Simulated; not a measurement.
# Li2Hg2, a composed functional: a self-consistent calculation at fixed positions

Program: an electronic-structure code (development build), plane waves with its own PAW datasets. The cell is a known structure type with other elements put in, at an estimated volume, with no exact symmetry. It was generated, and needn't be a real material.

## Input

Lengths are in Å, energies in eV and positions fractional. Keys for the starting density, mixing and convergence are left out.

```yaml
crystal:
  lattice:
    - [3.20764137, -0.08178418, -3.31003552]
    - [0.03318528, 3.31685404, 0.11496946]
    - [3.22440345, 0.14815475, 3.3267986]
  atoms:
    - { symbol: Li, position: [0.014691, 0.03982, 0.012452] }
    - { symbol: Li, position: [0.521159, 0.982218, 0.525094] }
    - { symbol: Hg, position: [0.004771, 0.507232, 0.474823] }
    - { symbol: Hg, position: [0.487619, 0.422962, 0.963548] }
kpoints:
  mp_grid: { grid: [4, 5, 4], shift: [0.5, 0.5, 0.0] }
magnetization:
  spin_polarized: false
scf:
  occupations: { method: fermi_dirac, width: 0.0802 }
  lower_state_search: "off"
hamiltonian:
  pseudopotentials: { kind: paw }
  xc: { exchange: r2scan, correlation: pbesol }
basis:
  ecutwfc: 500
```

## Result

- Free energy: -28096.2733 eV per cell, -7024.0683 eV per atom (its zero depends on the PAW datasets)
- Energy extrapolated to zero smearing: -28096.2587 eV per cell
- Valence electrons: 46
- k-points at the start of the run: 40
- Spin: not polarised

Electrons near each atom are the smooth valence density's integral over a sphere (radii in Å: Li 1.40, Hg 1.40). The spheres may overlap, only waves up to 11 Å⁻¹ are summed, and the values aren't ionic charges.

| Atom | Electrons |
|---|---|
| Li 1 | 2.85 |
| Li 2 | 2.81 |
| Hg 3 | 18.64 |
| Hg 4 | 18.66 |

Long-wave Fourier components of the smooth valence density, as its integral over the cell times exp(-iG·r), in electrons:

| h k l | d, Å | Re | Im |
|---|---|---|---|
| 0 0 1 | 4.624 | -0.20 | 1.30 |
| 1 0 0 | 4.605 | 0.05 | -1.65 |
| 1 0 -1 | 3.312 | -22.8 | 4.61 |
| 0 1 0 | 3.310 | -21.6 | -5.98 |
| 1 0 1 | 3.216 | -22.0 | -6.63 |
| 0 1 1 | 2.775 | 2.70 | -6.83 |
| 1 -1 0 | 2.732 | -0.91 | -4.05 |
| 1 1 0 | 2.646 | -1.79 | 6.24 |
| 0 1 -1 | 2.615 | 0.16 | -5.77 |
| 1 -1 -1 | 2.427 | 21.3 | -7.19 |
| 1 1 1 | 2.330 | 19.3 | 6.69 |
| 0 0 2 | 2.312 | 20.6 | 6.44 |
| 2 0 0 | 2.303 | 21.9 | 0.20 |
| 1 -1 1 | 2.284 | 21.5 | -0.53 |

This state isn't known to be the ground state.
